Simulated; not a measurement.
# F6KTl2Mo, PBE: a self-consistent calculation at fixed positions

Program: an electronic-structure code (development build), plane waves with its own PAW datasets. The cell is strained, with displaced atoms. It was generated, and needn't be a real material.

## Input

Lengths are in Å, energies in eV and positions fractional. Keys for the starting density, mixing and convergence are left out.

```yaml
crystal:
  lattice:
    - [-0.026548, 4.450219, 4.410376]
    - [4.50764, 0.075184, 4.308643]
    - [4.719936, 4.560783, -0.137112]
  atoms:
    - { symbol: F, position: [0.775063, 0.245993, 0.201893] }
    - { symbol: F, position: [0.181076, 0.840414, 0.218271] }
    - { symbol: F, position: [0.215192, 0.698871, 0.80409] }
    - { symbol: F, position: [0.751332, 0.275746, 0.780569] }
    - { symbol: F, position: [0.216611, 0.228076, 0.723266] }
    - { symbol: F, position: [0.773224, 0.815548, 0.217611] }
    - { symbol: K, position: [0.504825, 0.497629, 0.462944] }
    - { symbol: Tl, position: [0.237404, 0.255591, 0.207433] }
    - { symbol: Tl, position: [0.742834, 0.733785, 0.756756] }
    - { symbol: Mo, position: [0.032791, 0.016765, 0.978477] }
kpoints:
  mp_grid: { grid: [4, 4, 4], shift: [0.0, 0.5, 0.5] }
magnetization:
  spin_polarized: false
scf:
  occupations: { method: fermi_dirac }
  lower_state_search: "off"
hamiltonian:
  pseudopotentials: { kind: paw }
  xc: pbe
basis:
  ecutwfc: 420
```

## Result

- Free energy: -34234.7695 eV per cell, -3423.4770 eV per atom (its zero depends on the PAW datasets)
- Energy extrapolated to zero smearing: -34234.6067 eV per cell
- Valence electrons: 91
- k-points at the start of the run: 32
- Spin: not polarised

Electrons near each atom are the smooth valence density's integral over a sphere (radii in Å: F 0.96, K 1.40, Tl 1.40, Mo 1.40). The spheres may overlap, only waves up to 11 Å⁻¹ are summed, and the values aren't ionic charges.

| Atom | Electrons |
|---|---|
| F 1 | 6.69 |
| F 2 | 6.82 |
| F 3 | 6.65 |
| F 4 | 6.68 |
| F 5 | 6.80 |
| F 6 | 6.69 |
| K 7 | 7.92 |
| Tl 8 | 11.11 |
| Tl 9 | 11.10 |
| Mo 10 | 13.41 |

Long-wave Fourier components of the smooth valence density, as its integral over the cell times exp(-iG·r), in electrons:

| h k l | d, Å | Re | Im |
|---|---|---|---|
| 0 0 1 | 5.376 | 14.1 | 0.21 |
| 1 0 0 | 5.206 | 11.5 | -1.13 |
| 1 1 1 | 5.164 | 9.82 | -3.69 |
| 0 1 0 | 5.055 | 6.42 | -3.03 |
| 0 1 1 | 4.619 | 9.77 | -6.67 |
| 1 0 1 | 4.465 | 12.0 | -2.24 |
| 1 1 0 | 4.423 | 10.7 | -3.27 |
| 1 0 -1 | 3.282 | 18.1 | -1.34 |
| 1 1 2 | 3.277 | 15.9 | 9.05 |
| 0 1 -1 | 3.152 | 17.2 | 4.93 |
| 1 -1 0 | 3.147 | 18.9 | -2.70 |
| 2 1 1 | 3.132 | 17.8 | 2.54 |
| 1 2 1 | 3.114 | 17.5 | -6.48 |
| 0 1 2 | 2.842 | -5.76 | -3.78 |

This state isn't known to be the ground state.
